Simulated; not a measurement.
# C8K4Au4, a composed functional: a self-consistent calculation at fixed positions

Program: an electronic-structure code (development build), plane waves with its own PAW datasets. The cell is a slab in vacuum. It was generated, and needn't be a real material.

## Input

Lengths are in Å, energies in eV and positions fractional. Keys for the starting density, mixing and convergence are left out.

```yaml
crystal:
  lattice:
    - [4.989103, 0.0, 0.0]
    - [-0.012122, 7.736573, 0.0]
    - [0.0, 0.0, 25.12781423]
  atoms:
    - { symbol: C, position: [0.492344, 0.493656, 0.38752287] }
    - { symbol: C, position: [0.495259, 0.490189, 0.58432008] }
    - { symbol: C, position: [0.118059, 0.996857, 0.46265743] }
    - { symbol: C, position: [0.116017, 0.987953, 0.6607358] }
    - { symbol: C, position: [0.493994, 0.492471, 0.33827057] }
    - { symbol: C, position: [0.488474, 0.497158, 0.53705813] }
    - { symbol: C, position: [0.867893, 0.995356, 0.46107178] }
    - { symbol: C, position: [0.868844, 0.994484, 0.65916865] }
    - { symbol: K, position: [0.002858, 0.247299, 0.36328793] }
    - { symbol: K, position: [0.991606, 0.239742, 0.56089531] }
    - { symbol: K, position: [0.988124, 0.74398, 0.36177088] }
    - { symbol: K, position: [0.987913, 0.741457, 0.56000112] }
    - { symbol: Au, position: [0.488293, 0.99319, 0.46127528] }
    - { symbol: Au, position: [0.478509, 0.988233, 0.66172943] }
    - { symbol: Au, position: [0.501683, 0.492633, 0.46082587] }
    - { symbol: Au, position: [0.488095, 0.487492, 0.65887958] }
kpoints:
  mp_grid: { grid: [4, 3, 1], shift: [0.5, 0.0, 0.0] }
magnetization:
  spin_polarized: false
scf:
  occupations: { method: fermi_dirac }
  lower_state_search: "off"
hamiltonian:
  pseudopotentials: { kind: paw }
  xc: { exchange: { slater: 0.57, pbe: 0.43 }, correlation: lda }
efield:
  axis: 3
  dipole_correction: true
basis:
  ecutwfc: 420
```

## Result

- Free energy: -60181.1341 eV per cell, -3761.3209 eV per atom (its zero depends on the PAW datasets)
- Energy extrapolated to zero smearing: -60181.1216 eV per cell
- Valence electrons: 144
- k-points at the start of the run: 6
- Spin: not polarised

Electrons near each atom are the smooth valence density's integral over a sphere (radii in Å: C 1.06, K 1.40, Au 1.40). The spheres may overlap, only waves up to 11 Å⁻¹ are summed, and the values aren't ionic charges.

| Atom | Electrons |
|---|---|
| C 1 | 4.56 |
| C 2 | 4.58 |
| C 3 | 4.51 |
| C 4 | 4.59 |
| C 5 | 4.15 |
| C 6 | 4.58 |
| C 7 | 4.45 |
| C 8 | 4.40 |
| K 9 | 7.79 |
| K 10 | 7.80 |
| K 11 | 7.79 |
| K 12 | 7.80 |
| Au 13 | 18.38 |
| Au 14 | 18.36 |
| Au 15 | 18.37 |
| Au 16 | 17.88 |

Long-wave Fourier components of the smooth valence density, as the integral over the cell of the density times exp(-iG·r), in electrons:

| h k l | d, Å | Re | Im |
|---|---|---|---|
| 0 0 1 | 25.128 | -109 | 17.7 |
| 0 0 2 | 12.564 | 34.3 | -12.1 |
| 0 0 3 | 8.376 | 20.6 | -14.8 |
| 0 1 0 | 7.737 | -0.14 | -0.17 |
| 0 1 1 | 7.394 | 0.35 | 8.62 |
| 0 1 -1 | 7.394 | 1.03 | -8.16 |
| 0 1 2 | 6.588 | -0.66 | -5.98 |
| 0 1 -2 | 6.588 | -1.23 | 5.45 |
| 0 0 4 | 6.282 | -21.9 | 38.2 |
| 0 1 3 | 5.683 | -1.19 | -7.08 |
| 0 1 -3 | 5.683 | -1.40 | 7.12 |
| 0 0 5 | 5.026 | -11.8 | -37.4 |
| 1 0 0 | 4.989 | -39.3 | -3.19 |
| 1 0 1 | 4.894 | 31.0 | -16.3 |

This state isn't known to be the ground state.
